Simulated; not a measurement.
# O8Zn2Ag4Ge2, a composed functional: a self-consistent calculation at fixed positions

Program: an electronic-structure code (development build), plane waves with its own PAW datasets. The cell is strained, with displaced atoms. It was generated, and needn't be a real material.

## Input

Lengths are in Å, energies in eV and positions fractional. Keys for the starting density, mixing and convergence are left out.

```yaml
crystal:
  lattice:
    - [7.128913, 0.028483, 0.059575]
    - [0.022421, 5.721436, 0.020876]
    - [0.069604, 0.020563, 5.493548]
  atoms:
    - { symbol: O, position: [0.249985, 0.776205, 0.331017] }
    - { symbol: O, position: [0.761233, 0.233922, 0.831386] }
    - { symbol: Zn, position: [0.999284, 0.189808, 0.003843] }
    - { symbol: Zn, position: [0.532607, 0.798724, 0.464382] }
    - { symbol: O, position: [0.759884, 0.639179, 0.476945] }
    - { symbol: O, position: [0.243375, 0.404611, 0.935509] }
    - { symbol: O, position: [0.529619, 0.090542, 0.380995] }
    - { symbol: O, position: [0.051115, 0.871979, 0.916232] }
    - { symbol: Ag, position: [0.758243, 0.657921, 0.998417] }
    - { symbol: Ag, position: [0.251336, 0.285565, 0.49719] }
    - { symbol: Ge, position: [0.271912, 0.686111, 0.017253] }
    - { symbol: Ge, position: [0.755361, 0.29205, 0.527639] }
    - { symbol: O, position: [0.920588, 0.165518, 0.338679] }
    - { symbol: O, position: [0.426792, 0.842172, 0.78194] }
    - { symbol: Ag, position: [0.521758, 0.223064, 0.010671] }
    - { symbol: Ag, position: [0.053032, 0.812128, 0.506189] }
kpoints:
  mp_grid: { grid: [3, 3, 4], shift: [0.5, 0.0, 0.5] }
magnetization:
  spin_polarized: false
scf:
  occupations: { method: methfessel_paxton, width: 0.0205 }
  lower_state_search: "off"
hamiltonian:
  pseudopotentials: { kind: paw }
  xc:
    exchange: { pbe: { weight: 1.0, kappa: 0.611, mu: 0.2174 } }
    correlation: pbesol
basis:
  ecutwfc: 420
```

## Result

- Free energy: -50137.7470 eV per cell, -3133.6092 eV per atom (its zero depends on the PAW datasets)
- Energy extrapolated to zero smearing: -50137.7470 eV per cell
- Valence electrons: 176
- k-points at the start of the run: 18
- Spin: not polarised

Electrons near each atom are the smooth valence density's integral over a sphere (radii in Å: O 0.95, Zn 1.40, Ag 1.40, Ge 1.40). The spheres may overlap, only waves up to 11 Å⁻¹ are summed, and the values aren't ionic charges.

| Atom | Electrons |
|---|---|
| O 1 | 5.89 |
| O 2 | 5.82 |
| Zn 3 | 11.73 |
| Zn 4 | 12.47 |
| O 5 | 5.60 |
| O 6 | 5.73 |
| O 7 | 5.68 |
| O 8 | 5.63 |
| Ag 9 | 17.80 |
| Ag 10 | 17.82 |
| Ge 11 | 14.28 |
| Ge 12 | 14.22 |
| O 13 | 5.74 |
| O 14 | 5.61 |
| Ag 15 | 18.25 |
| Ag 16 | 18.74 |

Long-wave Fourier components of the smooth valence density, as the integral over the cell of the density times exp(-iG·r), in electrons:

| h k l | d, Å | Re | Im |
|---|---|---|---|
| 1 0 0 | 7.127 | -0.48 | -1.57 |
| 0 1 0 | 5.721 | 3.34 | -1.55 |
| 0 0 1 | 5.493 | -1.08 | -1.24 |
| 1 1 0 | 4.479 | 9.60 | 3.26 |
| 1 -1 0 | 4.445 | -4.98 | -11.8 |
| 1 0 1 | 4.396 | -9.90 | 6.63 |
| 1 0 -1 | 4.307 | -3.68 | 3.60 |
| 0 1 1 | 3.977 | -8.80 | -4.68 |
| 0 1 -1 | 3.948 | -11.9 | 0.86 |
| 2 0 0 | 3.564 | -11.6 | -6.64 |
| 1 1 1 | 3.504 | 5.57 | 6.95 |
| 1 -1 1 | 3.468 | 3.16 | -0.17 |
| 1 -1 -1 | 3.443 | -1.05 | 0.02 |
| 1 1 -1 | 3.439 | 4.46 | 3.01 |

This state isn't known to be the ground state.
